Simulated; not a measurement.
# F6NaMnRb2, PBE +U: a self-consistent calculation at fixed positions

Program: an electronic-structure code (development build), plane waves with its own PAW datasets. The cell is a known structure type with other elements put in, then strained and with its atoms displaced. It was generated, and needn't be a real material.

## Input

Lengths are in Å, energies in eV and positions fractional. Keys for the starting density, mixing and convergence are left out.

```yaml
crystal:
  lattice:
    - [-0.014002, 4.386189, 4.300313]
    - [4.367313, -0.03942, 4.325731]
    - [4.322784, 4.367078, 0.005109]
  atoms:
    - { symbol: F, position: [0.762784, 0.180943, 0.323266] }
    - { symbol: F, position: [0.215348, 0.850005, 0.182957] }
    - { symbol: F, position: [0.213296, 0.774335, 0.79064] }
    - { symbol: F, position: [0.773321, 0.191814, 0.785432] }
    - { symbol: F, position: [0.245531, 0.195, 0.7653] }
    - { symbol: F, position: [0.784387, 0.773047, 0.224901] }
    - { symbol: Na, position: [0.450202, 0.503895, 0.515189] }
    - { symbol: Mn, position: [0.059395, 0.943123, 0.972523] }
    - { symbol: Rb, position: [0.264708, 0.191882, 0.280959] }
    - { symbol: Rb, position: [0.708062, 0.77916, 0.747313] }
kpoints:
  mp_grid: { grid: [4, 4, 4], shift: [0.5, 0.0, 0.5] }
magnetization:
  spin_polarized: true
scf:
  occupations: { method: fermi_dirac }
hamiltonian:
  pseudopotentials: { kind: paw }
  xc: pbe
  hubbard:
    projectors: all-electron-ortho-atomic
    sites: [{ species: Mn, l: d, u: 5.69, j: 0.87 }]
    double_counting: amf
basis:
  ecutwfc: 420
```

## Result

- Free energy: -16780.4287 eV per cell, -1678.0429 eV per atom (its zero depends on the PAW datasets)
- Energy extrapolated to zero smearing: -16780.4287 eV per cell
- Valence electrons: 84
- k-points at the start of the run: 32
- Spin: collinear
- Total spin moment of the cell: about 0.0 μB

Electrons near each atom are the smooth valence density's integral over a sphere (radii in Å: F 0.96, Na 1.40, Mn 1.40, Rb 1.40). The spheres may overlap, only waves up to 11 Å⁻¹ are summed, and the values aren't ionic charges. The spin moments are the program's own, from other spheres that don't overlap.

| Atom | Electrons | Spin moment, μB |
|---|---|---|
| F 1 | 6.68 | 0.00 |
| F 2 | 6.83 | 0.00 |
| F 3 | 7.00 | 0.00 |
| F 4 | 6.69 | 0.00 |
| F 5 | 6.74 | -0.01 |
| F 6 | 6.70 | 0.01 |
| Na 7 | 8.28 | 0.00 |
| Mn 8 | 16.85 | 0.00 |
| Rb 9 | 7.47 | 0.00 |
| Rb 10 | 7.49 | 0.00 |

Eigenvalues of the Hubbard occupation matrices (spin up; spin down):

- Mn 8 3d: 0.10 0.18 0.24 0.99 0.99; 0.10 0.18 0.24 0.99 1.00

Long-wave Fourier components of the smooth valence density, as the integral over the cell of the density times exp(-iG·r), in electrons:

| h k l | d, Å | Re | Im |
|---|---|---|---|
| 0 1 0 | 5.068 | 20.7 | 4.63 |
| 1 0 0 | 5.028 | 7.99 | -6.68 |
| 1 1 1 | 5.008 | 8.55 | 0.43 |
| 0 0 1 | 5.000 | 7.73 | 3.82 |
| 1 0 1 | 4.396 | 21.1 | -6.52 |
| 0 1 1 | 4.352 | 18.9 | 9.15 |
| 1 1 0 | 4.310 | 19.9 | 1.33 |
| 1 -1 0 | 3.114 | 14.1 | -7.73 |
| 0 1 -1 | 3.085 | 15.9 | 9.86 |
| 1 2 1 | 3.073 | 13.2 | 5.12 |
| 1 1 2 | 3.072 | 15.7 | 9.06 |
| 2 1 1 | 3.071 | 13.9 | 1.93 |
| 1 0 -1 | 3.052 | 13.5 | -5.24 |
| 1 -1 1 | 2.659 | -2.80 | -11.0 |

This state isn't known to be the ground state.
